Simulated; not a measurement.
# CrN2Ag, r2SCAN: a self-consistent calculation at fixed positions

Program: an electronic-structure code (development build), plane waves with its own PAW datasets. The cell is a known structure type with other elements put in, at an estimated volume. It was generated, and needn't be a real material.

## Input

Lengths are in Å, energies in eV and positions fractional. Keys for the starting density, mixing and convergence are left out.

```yaml
crystal:
  lattice:
    - [3.0447871, 0.0, 0.0]
    - [-1.52239355, 2.63686807, 0.0]
    - [-1.52239355, 0.87895602, 5.96009269]
  atoms:
    - { symbol: Cr, position: [0.0, 0.0, 0.0] }
    - { symbol: "N", position: [0.73, 0.27, 0.19] }
    - { symbol: "N", position: [0.274, 0.726, 0.822] }
    - { symbol: Ag, position: [0.155, 0.845, 0.465] }
kpoints:
  mp_grid: { grid: [7, 7, 3], shift: [0.5, 0.5, 0.5] }
magnetization:
  spin_polarized: false
scf:
  occupations: { method: fermi_dirac, width: 0.0446 }
  lower_state_search: "off"
hamiltonian:
  pseudopotentials: { kind: paw }
  xc: r2scan
basis:
  ecutwfc: 500
```

## Result

- Free energy: -11754.3287 eV per cell, -2938.5822 eV per atom (its zero depends on the PAW datasets)
- Energy extrapolated to zero smearing: -11754.3067 eV per cell
- Valence electrons: 43
- k-points at the start of the run: 44
- Spin: not polarised

Electrons near each atom are the smooth valence density's integral over a sphere (radii in Å: Cr 1.40, N 1.02, Ag 1.40). The spheres may overlap, only waves up to 11 Å⁻¹ are summed, and the values aren't ionic charges.

| Atom | Electrons |
|---|---|
| Cr 1 | 13.81 |
| N 2 | 4.75 |
| N 3 | 4.78 |
| Ag 4 | 18.10 |

Long-wave Fourier components of the smooth valence density, as its integral over the cell times exp(-iG·r), in electrons:

| h k l | d, Å | Re | Im |
|---|---|---|---|
| 0 0 1 | 5.960 | -0.51 | -3.80 |
| 0 0 2 | 2.980 | 16.0 | 5.68 |
| 0 1 0 | 2.609 | 13.9 | 9.32 |
| 1 0 0 | 2.609 | 13.9 | -9.32 |
| 1 -1 -1 | 2.609 | 13.9 | 9.32 |
| 0 1 1 | 2.529 | -1.36 | -10.1 |
| 1 0 -1 | 2.529 | -1.36 | 10.1 |
| 1 -1 0 | 2.529 | -1.36 | -10.1 |
| 0 1 -1 | 2.271 | 4.46 | -6.51 |
| 1 0 1 | 2.271 | 4.46 | 6.51 |
| 1 -1 -2 | 2.271 | 4.46 | -6.51 |
| 0 1 2 | 2.122 | 5.51 | 9.17 |
| 1 0 -2 | 2.122 | 5.51 | -9.17 |
| 1 -1 1 | 2.122 | 5.51 | 9.16 |

This state isn't known to be the ground state.
